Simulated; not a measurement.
# Al8BePd4, a composed functional: a self-consistent calculation at fixed positions

Program: an electronic-structure code (development build), plane waves with its own PAW datasets. The cell is a known structure type with other elements put in, at an estimated volume. It was generated, and needn't be a real material.

## Input

Lengths are in Å, energies in eV and positions fractional. Keys for the starting density, mixing and convergence are left out.

```yaml
crystal:
  lattice:
    - [0.0, 0.0, 4.961026]
    - [4.323264, -4.323264, 2.480513]
    - [4.323264, 4.323264, -2.480513]
  atoms:
    - { symbol: Al, position: [0.5, 0.785, 0.785] }
    - { symbol: Al, position: [0.285, 0.215, 0.785] }
    - { symbol: Al, position: [0.5, 0.215, 0.215] }
    - { symbol: Al, position: [0.715, 0.785, 0.215] }
    - { symbol: Al, position: [0.0, 0.344, 0.344] }
    - { symbol: Al, position: [0.344, 0.656, 0.344] }
    - { symbol: Al, position: [0.0, 0.656, 0.656] }
    - { symbol: Al, position: [0.656, 0.344, 0.656] }
    - { symbol: Be, position: [0.0, 0.0, 0.0] }
    - { symbol: Pd, position: [0.5, 0.0, 0.5] }
    - { symbol: Pd, position: [0.5, 0.5, 0.0] }
    - { symbol: Pd, position: [0.0, 0.0, 0.5] }
    - { symbol: Pd, position: [0.0, 0.5, 0.0] }
kpoints:
  mp_grid: { grid: [4, 3, 3], shift: [0.5, 0.5, 0.5] }
magnetization:
  spin_polarized: false
scf:
  occupations: { method: methfessel_paxton, width: 0.2088 }
  lower_state_search: "off"
hamiltonian:
  pseudopotentials: { kind: paw }
  xc: { exchange: r2scan, correlation: pbe }
basis:
  ecutwfc: 500
```

## Result

- Free energy: -32360.5617 eV per cell, -2489.2740 eV per atom (its zero depends on the PAW datasets)
- Energy extrapolated to zero smearing: -32360.5602 eV per cell
- Valence electrons: 98
- k-points at the start of the run: 12
- Spin: not polarised

Electrons near each atom are the smooth valence density's integral over a sphere (radii in Å: Al 1.40, Be 1.31, Pd 1.40). The spheres may overlap, only waves up to 11 Å⁻¹ are summed, and the values aren't ionic charges.

| Atom | Electrons |
|---|---|
| Al 1 | 2.53 |
| Al 2 | 2.53 |
| Al 3 | 2.53 |
| Al 4 | 2.53 |
| Al 5 | 2.32 |
| Al 6 | 2.32 |
| Al 7 | 2.32 |
| Al 8 | 2.32 |
| Be 9 | 1.17 |
| Pd 10 | 17.90 |
| Pd 11 | 17.90 |
| Pd 12 | 17.90 |
| Pd 13 | 17.90 |

Long-wave Fourier components of the smooth valence density, as its integral over the cell times exp(-iG·r), in electrons:

| h k l | d, Å | Re | Im |
|---|---|---|---|
| 0 0 1 | 6.114 | -1.39 | 0.00 |
| 0 1 0 | 6.114 | -1.39 | 0.00 |
| 0 1 1 | 4.323 | -54.8 | 0.00 |
| 0 1 -1 | 4.323 | -54.8 | 0.00 |
| 1 0 0 | 4.303 | -1.18 | 0.00 |
| 1 0 -1 | 4.303 | -1.18 | 0.00 |
| 1 1 0 | 4.303 | -1.18 | 0.00 |
| 1 1 -1 | 4.303 | -1.17 | 0.00 |
| 0 0 2 | 3.057 | 45.1 | 0.00 |
| 0 2 0 | 3.057 | 45.1 | 0.00 |
| 1 0 1 | 3.050 | 0.17 | 0.00 |
| 1 0 -2 | 3.050 | 0.17 | 0.00 |
| 1 1 1 | 3.050 | 0.17 | 0.00 |
| 1 1 -2 | 3.050 | 0.17 | 0.00 |

This state isn't known to be the ground state.
